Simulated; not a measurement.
# Ru2TiSn, a composed functional: a self-consistent calculation at fixed positions

Program: an electronic-structure code (development build), plane waves with its own PAW datasets. The cell is a known structure type with other elements put in, at an estimated volume. It was generated, and needn't be a real material.

## Input

Lengths are in Å, energies in eV and positions fractional. Keys for the starting density, mixing and convergence are left out.

```yaml
crystal:
  lattice:
    - [0.0, 3.164492, 3.164492]
    - [3.164492, 0.0, 3.164492]
    - [3.164492, 3.164492, 0.0]
  atoms:
    - { symbol: Ru, position: [0.25, 0.25, 0.25] }
    - { symbol: Ru, position: [0.75, 0.75, 0.75] }
    - { symbol: Ti, position: [0.5, 0.5, 0.5] }
    - { symbol: Sn, position: [0.0, 0.0, 0.0] }
kpoints:
  mp_grid: { grid: [3, 3, 3], shift: [0, 0, 0] }
magnetization:
  spin_polarized: false
scf:
  occupations: { method: fermi_dirac }
hamiltonian:
  pseudopotentials: { kind: paw }
  xc:
    exchange: pbe
    correlation: pbe
    exx: { coeff: 0.294, omega: 0.265 }
basis:
  ecutwfc: 420
```

## Result

The hybrid ran on the mesh above. Its free energy and density were then corrected to a 5×5×5 mesh, by adding the change that a PBE run showed between the two meshes.

- Free energy: -20292.6498 eV per cell, -5073.1624 eV per atom (its zero depends on the PAW datasets)
- Valence electrons: 58
- k-points at the start of the run: 4
- Spin: not polarised

Electrons near each atom are the smooth valence density's integral over a sphere (radii in Å: Ru 1.40, Ti 1.40, Sn 1.40). The spheres may overlap, only waves up to 11 Å⁻¹ are summed, and the values aren't ionic charges.

| Atom | Electrons |
|---|---|
| Ru 1 | 15.25 |
| Ru 2 | 15.25 |
| Ti 3 | 10.91 |
| Sn 4 | 12.52 |

Long-wave Fourier components of the smooth valence density, as the integral over the cell of the density times exp(-iG·r), in electrons:

| h k l | d, Å | Re | Im |
|---|---|---|---|
| 0 0 1 | 3.654 | 1.17 | 0.00 |
| 0 1 0 | 3.654 | 1.17 | 0.00 |
| 1 0 0 | 3.654 | 1.17 | 0.00 |
| 1 1 1 | 3.654 | 1.17 | 0.00 |
| 0 1 1 | 3.164 | -4.28 | 0.00 |
| 1 0 1 | 3.164 | -4.28 | 0.00 |
| 1 1 0 | 3.164 | -4.28 | 0.00 |
| 0 1 -1 | 2.238 | 25.1 | 0.00 |
| 1 0 -1 | 2.238 | 25.1 | 0.00 |
| 1 1 2 | 2.238 | 25.1 | 0.00 |
| 1 2 1 | 2.238 | 25.1 | 0.00 |
| 1 -1 0 | 2.238 | 25.1 | 0.00 |
| 2 1 1 | 2.238 | 25.1 | 0.00 |
| 0 1 2 | 1.908 | 0.48 | 0.00 |

This state isn't known to be the ground state.
